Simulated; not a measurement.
# WBa2Cl6, PBE with spin-orbit coupling: a self-consistent calculation at fixed positions

Program: an electronic-structure code (development build), plane waves with its own PAW datasets. The cell is a known structure type with other elements put in, at an estimated volume. It was generated, and needn't be a real material.

## Input

Lengths are in Å, energies in eV and positions fractional. Keys for the starting density, mixing and convergence are left out.

```yaml
crystal:
  lattice:
    - [0.0, 4.936599, 4.936599]
    - [4.936599, 0.0, 4.936599]
    - [4.936599, 4.936599, 0.0]
  atoms:
    - { symbol: W, position: [0.0, 0.0, 0.0] }
    - { symbol: Ba, position: [0.25, 0.25, 0.25] }
    - { symbol: Ba, position: [0.75, 0.75, 0.75] }
    - { symbol: Cl, position: [0.237, 0.763, 0.763] }
    - { symbol: Cl, position: [0.763, 0.237, 0.763] }
    - { symbol: Cl, position: [0.763, 0.237, 0.237] }
    - { symbol: Cl, position: [0.237, 0.763, 0.237] }
    - { symbol: Cl, position: [0.763, 0.763, 0.237] }
    - { symbol: Cl, position: [0.237, 0.237, 0.763] }
kpoints:
  mp_grid: { grid: [3, 3, 3], shift: [0.0, 0.0, 0.0] }
magnetization:
  noncollinear: true
  spin_orbit: true
scf:
  occupations: { method: fermi_dirac }
hamiltonian:
  pseudopotentials: { kind: paw_fr }
  xc: pbe
basis:
  ecutwfc: 420
```

## Result

- Free energy: -28808.7714 eV per cell, -3200.9746 eV per atom (its zero depends on the PAW datasets)
- Energy extrapolated to zero smearing: -28808.6720 eV per cell
- Valence electrons: 76
- k-points at the start of the run: 4
- Spin: spinor wavefunctions, with every site's spin moment under 0.01 μB

Electrons near each atom are the smooth valence density's integral over a sphere (radii in Å: W 1.40, Ba 1.40, Cl 1.28). The spheres may overlap, only waves up to 11 Å⁻¹ are summed, and the values aren't ionic charges.

| Atom | Electrons |
|---|---|
| W 1 | 12.89 |
| Ba 2 | 7.27 |
| Ba 3 | 7.27 |
| Cl 4 | 6.32 |
| Cl 5 | 6.32 |
| Cl 6 | 6.32 |
| Cl 7 | 6.32 |
| Cl 8 | 6.32 |
| Cl 9 | 6.32 |

Long-wave Fourier components of the smooth valence density, as its integral over the cell times exp(-iG·r), in electrons:

| h k l | d, Å | Re | Im |
|---|---|---|---|
| 0 0 1 | 5.700 | 14.3 | 0.00 |
| 0 1 0 | 5.700 | 14.3 | 0.00 |
| 1 0 0 | 5.700 | 14.3 | 0.00 |
| 1 1 1 | 5.700 | 14.3 | 0.00 |
| 0 1 1 | 4.937 | 9.50 | 0.00 |
| 1 0 1 | 4.937 | 9.50 | 0.00 |
| 1 1 0 | 4.937 | 9.50 | 0.00 |
| 0 1 -1 | 3.491 | 8.95 | 0.00 |
| 1 0 -1 | 3.491 | 8.95 | 0.00 |
| 1 1 2 | 3.491 | 8.95 | 0.00 |
| 1 2 1 | 3.491 | 8.95 | 0.00 |
| 1 -1 0 | 3.491 | 8.95 | 0.00 |
| 2 1 1 | 3.491 | 8.95 | 0.00 |
| 0 1 2 | 2.977 | 6.79 | 0.00 |

A later search on this cell and these settings reached a state 15 meV per atom lower, so the state above isn't the ground state.
